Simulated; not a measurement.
# PaNa3F8, PBE: a self-consistent calculation at fixed positions

Program: an electronic-structure code (development build), plane waves with its own PAW datasets. The cell is strained, with displaced atoms. It was generated, and needn't be a real material.

## Input

Lengths are in Å, energies in eV and positions fractional. Keys for the starting density, mixing and convergence are left out.

```yaml
crystal:
  lattice:
    - [-0.046909, 5.220116, -0.11246]
    - [5.653514, -0.046909, 0.134411]
    - [2.669087, 2.6989, -5.480042]
  atoms:
    - { symbol: Pa, position: [0.029678, 0.014935, 0.993298] }
    - { symbol: Na, position: [0.72811, 0.22296, 0.506496] }
    - { symbol: Na, position: [0.246465, 0.760363, 0.473843] }
    - { symbol: F, position: [0.377465, 0.370713, 0.740579] }
    - { symbol: F, position: [0.348309, 0.897715, 0.784457] }
    - { symbol: F, position: [0.912812, 0.886606, 0.732727] }
    - { symbol: F, position: [0.845005, 0.280368, 0.812825] }
    - { symbol: F, position: [0.639286, 0.142798, 0.225914] }
    - { symbol: F, position: [0.648699, 0.676981, 0.229104] }
    - { symbol: F, position: [0.098119, 0.622727, 0.221575] }
    - { symbol: F, position: [0.094094, 0.098495, 0.244434] }
    - { symbol: Na, position: [0.513248, 0.547899, 0.982059] }
kpoints:
  mp_grid: { grid: [4, 4, 4], shift: [0.5, 0.0, 0.5] }
magnetization:
  spin_polarized: false
scf:
  occupations: { method: fermi_dirac }
  lower_state_search: "off"
hamiltonian:
  pseudopotentials: { kind: paw }
  xc: pbe
basis:
  ecutwfc: 420
```

## Result

- Free energy: -24590.5490 eV per cell, -2049.2124 eV per atom (its zero depends on the PAW datasets)
- Energy extrapolated to zero smearing: -24590.5490 eV per cell
- Valence electrons: 96
- k-points at the start of the run: 32
- Spin: not polarised

Electrons near each atom are the smooth valence density's integral over a sphere (radii in Å: Pa 1.40, Na 1.40, F 0.96). The spheres may overlap, only waves up to 11 Å⁻¹ are summed, and the values aren't ionic charges.

| Atom | Electrons |
|---|---|
| Pa 1 | 10.05 |
| Na 2 | 8.41 |
| Na 3 | 8.35 |
| F 4 | 6.73 |
| F 5 | 6.82 |
| F 6 | 6.72 |
| F 7 | 6.76 |
| F 8 | 6.72 |
| F 9 | 6.73 |
| F 10 | 6.72 |
| F 11 | 6.78 |
| Na 12 | 8.35 |

Long-wave Fourier components of the smooth valence density, as its integral over the cell times exp(-iG·r), in electrons:

| h k l | d, Å | Re | Im |
|---|---|---|---|
| 0 0 1 | 5.483 | 7.20 | -0.28 |
| 0 1 0 | 5.121 | 9.11 | 0.18 |
| 0 1 1 | 4.926 | 4.44 | 2.44 |
| 1 0 1 | 4.788 | 4.07 | -2.01 |
| 1 0 0 | 4.637 | 2.69 | 0.97 |
| 1 -1 0 | 3.862 | -0.11 | 0.02 |
| 1 1 1 | 3.802 | -0.93 | -2.75 |
| 1 -1 1 | 3.256 | 21.3 | 4.99 |
| 0 1 -1 | 3.138 | -7.78 | -1.10 |
| 1 1 0 | 3.127 | 29.7 | 0.10 |
| 1 1 2 | 3.122 | 29.5 | 1.01 |
| 1 -1 -1 | 3.068 | 19.1 | -1.04 |
| 1 0 2 | 3.053 | -2.24 | -1.19 |
| 0 1 2 | 3.004 | -4.53 | 1.77 |

This state isn't known to be the ground state.
